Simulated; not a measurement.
# Sr4Mg8, r2SCAN: a self-consistent calculation at fixed positions

Program: an electronic-structure code (development build), plane waves with its own PAW datasets. The cell is strained, with displaced atoms. It was generated, and needn't be a real material.

## Input

Lengths are in Å, energies in eV and positions fractional. Keys for the starting density, mixing and convergence are left out.

```yaml
crystal:
  lattice:
    - [6.570178, 0.073354, -0.201136]
    - [-3.221562, 5.656978, 0.11355]
    - [-0.324216, 0.024164, 10.444778]
  atoms:
    - { symbol: Sr, position: [0.321058, 0.633851, 0.090791] }
    - { symbol: Sr, position: [0.684107, 0.347481, 0.580594] }
    - { symbol: Sr, position: [0.365051, 0.64991, 0.437742] }
    - { symbol: Sr, position: [0.677165, 0.418751, 0.919303] }
    - { symbol: Mg, position: [0.990439, 0.024557, 0.000595] }
    - { symbol: Mg, position: [0.064056, 0.026768, 0.489666] }
    - { symbol: Mg, position: [0.800567, 0.670205, 0.255795] }
    - { symbol: Mg, position: [0.212629, 0.873046, 0.763186] }
    - { symbol: Mg, position: [0.320274, 0.195355, 0.259774] }
    - { symbol: Mg, position: [0.179118, 0.334637, 0.723571] }
    - { symbol: Mg, position: [0.86788, 0.159611, 0.244263] }
    - { symbol: Mg, position: [0.712956, 0.849989, 0.750947] }
kpoints:
  mp_grid: { grid: [3, 3, 2], shift: [0.0, 0.5, 0.5] }
magnetization:
  spin_polarized: false
scf:
  occupations: { method: cold, width: 0.0151 }
  lower_state_search: "off"
hamiltonian:
  pseudopotentials: { kind: paw }
  xc: r2scan
basis:
  ecutwfc: 500
```

## Result

- Free energy: -29631.5482 eV per cell, -2469.2957 eV per atom (its zero depends on the PAW datasets)
- Energy extrapolated to zero smearing: -29631.5478 eV per cell
- Valence electrons: 120
- k-points at the start of the run: 9
- Spin: not polarised

Electrons near each atom are the smooth valence density's integral over a sphere (radii in Å: Sr 1.40, Mg 1.40). The spheres may overlap, only waves up to 11 Å⁻¹ are summed, and the values aren't ionic charges.

| Atom | Electrons |
|---|---|
| Sr 1 | 8.00 |
| Sr 2 | 8.00 |
| Sr 3 | 8.00 |
| Sr 4 | 8.00 |
| Mg 5 | 8.81 |
| Mg 6 | 8.84 |
| Mg 7 | 8.82 |
| Mg 8 | 8.77 |
| Mg 9 | 8.87 |
| Mg 10 | 8.82 |
| Mg 11 | 8.83 |
| Mg 12 | 8.83 |

Long-wave Fourier components of the smooth valence density, as its integral over the cell times exp(-iG·r), in electrons:

| h k l | d, Å | Re | Im |
|---|---|---|---|
| 0 0 1 | 10.430 | -2.08 | -0.35 |
| 1 0 0 | 5.740 | 10.9 | -2.77 |
| 0 1 0 | 5.692 | 7.25 | -3.14 |
| 1 -1 0 | 5.629 | 24.4 | 2.58 |
| 0 0 2 | 5.215 | -18.1 | -0.65 |
| 1 0 -1 | 5.141 | -0.09 | 5.53 |
| 1 -1 -1 | 5.073 | -1.99 | 5.66 |
| 0 1 1 | 5.009 | -4.58 | 4.97 |
| 0 1 -1 | 4.985 | 3.56 | 1.10 |
| 1 0 1 | 4.923 | 4.42 | 3.21 |
| 1 -1 1 | 4.842 | 2.26 | -3.20 |
| 1 0 -2 | 3.962 | 2.68 | -0.69 |
| 1 -1 -2 | 3.936 | -9.12 | -5.08 |
| 0 1 2 | 3.856 | -6.55 | 2.81 |

This state isn't known to be the ground state.
